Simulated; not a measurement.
# Tl2Br2, PBE: a self-consistent calculation at fixed positions

Program: an electronic-structure code (development build), plane waves with its own PAW datasets. The cell is strained, with displaced atoms. It was generated, and needn't be a real material.

## Input

Lengths are in Å, energies in eV and positions fractional. Keys for the starting density, mixing and convergence are left out.

```yaml
crystal:
  lattice:
    - [4.005582, -0.061314, -3.955004]
    - [-0.041095, 3.982113, 0.020218]
    - [4.016901, -0.020877, 3.966323]
  atoms:
    - { symbol: Tl, position: [0.992932, 0.976093, 0.973498] }
    - { symbol: Tl, position: [0.482257, 0.001014, 0.518138] }
    - { symbol: Br, position: [0.993362, 0.4865, 0.506603] }
    - { symbol: Br, position: [0.506957, 0.491189, 0.002093] }
kpoints:
  mp_grid: { grid: [3, 5, 3], shift: [0.0, 0.0, 0.0] }
magnetization:
  spin_polarized: false
scf:
  occupations: { method: fermi_dirac }
  lower_state_search: "off"
hamiltonian:
  pseudopotentials: { kind: paw }
  xc: pbe
basis:
  ecutwfc: 420
```

## Result

- Free energy: -28457.9684 eV per cell, -7114.4921 eV per atom (its zero depends on the PAW datasets)
- Energy extrapolated to zero smearing: -28457.9684 eV per cell
- Valence electrons: 40
- k-points at the start of the run: 23
- Spin: not polarised

Electrons near each atom are the smooth valence density's integral over a sphere (radii in Å: Tl 1.40, Br 1.40). The spheres may overlap, only waves up to 11 Å⁻¹ are summed, and the values aren't ionic charges.

| Atom | Electrons |
|---|---|
| Tl 1 | 11.12 |
| Tl 2 | 11.12 |
| Br 3 | 6.03 |
| Br 4 | 6.03 |

Long-wave Fourier components of the smooth valence density, as its integral over the cell times exp(-iG·r), in electrons:

| h k l | d, Å | Re | Im |
|---|---|---|---|
| 0 0 1 | 5.644 | -0.07 | 3.09 |
| 1 0 0 | 5.628 | 0.06 | -0.23 |
| 1 0 1 | 4.011 | 8.76 | 2.06 |
| 0 1 0 | 3.981 | 8.85 | 0.65 |
| 1 0 -1 | 3.961 | 8.64 | 0.66 |
| 1 -1 0 | 3.284 | 0.00 | -1.87 |
| 0 1 -1 | 3.264 | 0.02 | -0.73 |
| 0 1 1 | 3.243 | -0.31 | 3.20 |
| 1 1 0 | 3.217 | -0.07 | 0.27 |
| 1 -1 1 | 2.855 | 18.3 | -0.10 |
| 1 -1 -1 | 2.822 | 17.6 | -0.48 |
| 0 0 2 | 2.822 | 17.5 | 0.37 |
| 2 0 0 | 2.814 | 17.7 | 1.97 |
| 1 1 1 | 2.797 | 17.3 | 2.40 |

This state isn't known to be the ground state.
